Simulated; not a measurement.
# Tl3Sm3Mg3, PBE: a self-consistent calculation at fixed positions

Program: an electronic-structure code (development build), plane waves with its own PAW datasets. The cell matches entry 7222794 of the Crystallography Open Database, at 0.977 times its volume per atom.

## Input

Lengths are in Å, energies in eV and positions fractional. Keys for the starting density, mixing and convergence are left out.

```yaml
crystal:
  lattice:
    - [3.771538, 6.532494, 0.0]
    - [-3.771538, 6.532494, 0.0]
    - [0.0, 0.0, 4.622577]
  atoms:
    - { symbol: Tl, position: [0.3333, 0.3334, 0.5] }
    - { symbol: Tl, position: [0.6667, 0.6666, 0.5] }
    - { symbol: Tl, position: [0.0, 0.0, 0.0] }
    - { symbol: Sm, position: [0.57295, 0.42705, 0.0] }
    - { symbol: Sm, position: [0.42705, 0.0, 0.0] }
    - { symbol: Sm, position: [0.0, 0.57295, 0.0] }
    - { symbol: Mg, position: [0.2437, 0.7563, 0.5] }
    - { symbol: Mg, position: [0.7563, 0.0, 0.5] }
    - { symbol: Mg, position: [0.0, 0.2437, 0.5] }
kpoints:
  mp_grid: { grid: [3, 3, 4], shift: [0.0, 0.0, 0.5] }
magnetization:
  spin_polarized: false
scf:
  occupations: { method: fermi_dirac, width: 0.0143 }
  lower_state_search: "off"
hamiltonian:
  pseudopotentials: { kind: paw }
  xc: pbe
basis:
  ecutwfc: 420
```

## Result

- Free energy: -64825.4007 eV per cell, -7202.8223 eV per atom (its zero depends on the PAW datasets)
- Energy extrapolated to zero smearing: -64825.3794 eV per cell
- Valence electrons: 117
- k-points at the start of the run: 8
- Spin: not polarised

Electrons near each atom are the smooth valence density's integral over a sphere (radii in Å: Tl 1.40, Sm 1.40, Mg 1.40). The spheres may overlap, only waves up to 11 Å⁻¹ are summed, and the values aren't ionic charges.

| Atom | Electrons |
|---|---|
| Tl 1 | 11.54 |
| Tl 2 | 11.54 |
| Tl 3 | 11.50 |
| Sm 4 | 13.69 |
| Sm 5 | 13.69 |
| Sm 6 | 13.69 |
| Mg 7 | 8.99 |
| Mg 8 | 8.99 |
| Mg 9 | 8.99 |

Long-wave Fourier components of the smooth valence density, as its integral over the cell times exp(-iG·r), in electrons:

| h k l | d, Å | Re | Im |
|---|---|---|---|
| 0 1 0 | 6.532 | -1.12 | 0.00 |
| 1 0 0 | 6.532 | -1.11 | 0.00 |
| 1 1 0 | 6.532 | -1.11 | 0.00 |
| 0 0 1 | 4.623 | 0.82 | 0.00 |
| 0 1 1 | 3.773 | 0.43 | 0.00 |
| 0 1 -1 | 3.773 | 0.43 | 0.00 |
| 1 1 1 | 3.773 | 0.42 | 0.00 |
| 1 1 -1 | 3.773 | 0.42 | 0.00 |
| 1 0 1 | 3.773 | 0.42 | 0.00 |
| 1 0 -1 | 3.773 | 0.42 | 0.00 |
| 1 -1 0 | 3.772 | 6.27 | -2.60 |
| 1 2 0 | 3.772 | 6.27 | -2.60 |
| 2 1 0 | 3.772 | 6.27 | 2.60 |
| 0 2 0 | 3.266 | 13.3 | 0.00 |

This state isn't known to be the ground state.
